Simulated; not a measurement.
# Cs2InMnCl6, PBE +U: a self-consistent calculation at fixed positions

Program: an electronic-structure code (development build), plane waves with its own PAW datasets. The cell is a known structure type with other elements put in, at an estimated volume. It was generated, and needn't be a real material.

## Input

Lengths are in Å, energies in eV and positions fractional. Keys for the starting density, mixing and convergence are left out.

```yaml
crystal:
  lattice:
    - [0.0, 5.13052266, 5.13052266]
    - [5.13052266, 0.0, 5.13052266]
    - [5.13052266, 5.13052266, 0.0]
  atoms:
    - { symbol: Cs, position: [0.25, 0.25, 0.25] }
    - { symbol: Cs, position: [0.75, 0.75, 0.75] }
    - { symbol: In, position: [0.0, 0.0, 0.0] }
    - { symbol: Mn, position: [0.5, 0.5, 0.5] }
    - { symbol: Cl, position: [0.76021, 0.23979, 0.23979] }
    - { symbol: Cl, position: [0.23979, 0.76021, 0.23979] }
    - { symbol: Cl, position: [0.23979, 0.76021, 0.76021] }
    - { symbol: Cl, position: [0.76021, 0.23979, 0.76021] }
    - { symbol: Cl, position: [0.23979, 0.23979, 0.76021] }
    - { symbol: Cl, position: [0.76021, 0.76021, 0.23979] }
kpoints:
  mp_grid: { grid: [3, 3, 3], shift: [0.0, 0.0, 0.0] }
magnetization:
  spin_polarized: true
scf:
  occupations: { method: cold, width: 0.0328 }
hamiltonian:
  pseudopotentials: { kind: paw }
  xc: pbe
  hubbard:
    projectors: all-electron-ortho-atomic
    sites: [{ species: Mn, l: d, u_eff: 1.99 }]
    double_counting: amf
basis:
  ecutwfc: 420
```

## Result

- Free energy: -27328.1758 eV per cell, -2732.8176 eV per atom (its zero depends on the PAW datasets)
- Energy extrapolated to zero smearing: -27328.1758 eV per cell
- Valence electrons: 88
- k-points at the start of the run: 14 (the crystal's symmetry wasn't imposed)
- Spin: collinear
- Total spin moment of the cell: about 4.7 μB

Electrons near each atom are the smooth valence density's integral over a sphere (radii in Å: Cs 1.40, In 1.40, Mn 1.40, Cl 1.28). The spheres may overlap, only waves up to 11 Å⁻¹ are summed, and the values aren't ionic charges. The spin moments are the program's own, from other spheres that don't overlap.

| Atom | Electrons | Spin moment, μB |
|---|---|---|
| Cs 1 | 6.69 | 0.00 |
| Cs 2 | 6.69 | 0.00 |
| In 3 | 11.66 | 0.00 |
| Mn 4 | 13.78 | 4.17 |
| Cl 5 | 6.27 | 0.02 |
| Cl 6 | 6.27 | 0.02 |
| Cl 7 | 6.27 | 0.02 |
| Cl 8 | 6.27 | 0.02 |
| Cl 9 | 6.27 | 0.02 |
| Cl 10 | 6.27 | 0.02 |

Eigenvalues of the Hubbard occupation matrices (spin up; spin down):

- Mn 4 3d: 0.98 0.98 1.00 1.00 1.00; 0.02 0.02 0.02 0.22 0.28

Long-wave Fourier components of the smooth valence density, as its integral over the cell times exp(-iG·r), in electrons:

| h k l | d, Å | Re | Im |
|---|---|---|---|
| 0 0 1 | 5.924 | -0.11 | 0.00 |
| 0 1 0 | 5.924 | -0.11 | 0.00 |
| 1 0 0 | 5.924 | -0.11 | 0.00 |
| 1 1 1 | 5.924 | -0.11 | 0.00 |
| 0 1 1 | 5.130 | 22.6 | 0.00 |
| 1 0 1 | 5.130 | 22.6 | 0.00 |
| 1 1 0 | 5.130 | 22.6 | 0.00 |
| 0 1 -1 | 3.628 | 19.5 | 0.00 |
| 1 0 -1 | 3.628 | 19.5 | 0.00 |
| 1 1 2 | 3.628 | 19.5 | 0.00 |
| 1 2 1 | 3.628 | 19.5 | 0.00 |
| 1 -1 0 | 3.628 | 19.5 | 0.00 |
| 2 1 1 | 3.628 | 19.5 | 0.00 |
| 0 1 2 | 3.094 | -3.28 | 0.00 |

This state isn't known to be the ground state.
